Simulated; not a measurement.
# Ge2Yb2Ti2, a composed functional: a self-consistent calculation at fixed positions

Program: an electronic-structure code (development build), plane waves with its own PAW datasets. The cell is a known structure type with other elements put in, at an estimated volume. It was generated, and needn't be a real material.

## Input

Lengths are in Å, energies in eV and positions fractional. Keys for the starting density, mixing and convergence are left out.

```yaml
crystal:
  lattice:
    - [4.16038827, 0.0, 0.0]
    - [-2.08019414, 3.60300335, 0.0]
    - [0.0, 0.0, 7.21778057]
  atoms:
    - { symbol: Ge, position: [0.3333, 0.6667, 0.75] }
    - { symbol: Ge, position: [0.6666, 0.3333, 0.25] }
    - { symbol: Yb, position: [0.0, 0.0, 0.0] }
    - { symbol: Yb, position: [0.0, 0.0, 0.5] }
    - { symbol: Ti, position: [0.3333, 0.6667, 0.25] }
    - { symbol: Ti, position: [0.6666, 0.3333, 0.75] }
kpoints:
  mp_grid: { grid: [5, 5, 3], shift: [0.0, 0.0, 0.0] }
magnetization:
  spin_polarized: false
scf:
  occupations: { method: fermi_dirac }
  lower_state_search: "off"
hamiltonian:
  pseudopotentials: { kind: paw }
  xc:
    exchange: { pbe: { weight: 1.0, kappa: 0.603, mu: 0.2522 } }
    correlation: pbesol
basis:
  ecutwfc: 420
```

## Result

- Free energy: -41326.6618 eV per cell, -6887.7770 eV per atom (its zero depends on the PAW datasets)
- Energy extrapolated to zero smearing: -41326.5043 eV per cell
- Valence electrons: 100
- k-points at the start of the run: 18
- Spin: not polarised

Electrons near each atom are the smooth valence density's integral over a sphere (radii in Å: Ge 1.40, Yb 1.40, Ti 1.40). The spheres may overlap, only waves up to 11 Å⁻¹ are summed, and the values aren't ionic charges.

| Atom | Electrons |
|---|---|
| Ge 1 | 13.51 |
| Ge 2 | 13.51 |
| Yb 3 | 22.31 |
| Yb 4 | 22.31 |
| Ti 5 | 11.24 |
| Ti 6 | 11.24 |

Long-wave Fourier components of the smooth valence density, as its integral over the cell times exp(-iG·r), in electrons:

| h k l | d, Å | Re | Im |
|---|---|---|---|
| 0 0 2 | 3.609 | -2.06 | 0.00 |
| 0 1 0 | 3.603 | 17.2 | 0.00 |
| 1 0 0 | 3.603 | 17.2 | -0.01 |
| 1 -1 0 | 3.603 | 17.2 | -0.01 |
| 0 1 1 | 3.224 | -4.18 | 0.00 |
| 0 1 -1 | 3.224 | 4.18 | 0.00 |
| 1 0 1 | 3.224 | 4.18 | 0.00 |
| 1 0 -1 | 3.224 | -4.18 | 0.00 |
| 1 -1 1 | 3.224 | -4.18 | 0.00 |
| 1 -1 -1 | 3.224 | 4.18 | 0.00 |
| 0 1 2 | 2.550 | 44.6 | 0.00 |
| 0 1 -2 | 2.550 | 44.6 | 0.00 |
| 1 0 2 | 2.550 | 44.6 | 0.00 |
| 1 0 -2 | 2.550 | 44.6 | 0.00 |

This state isn't known to be the ground state.
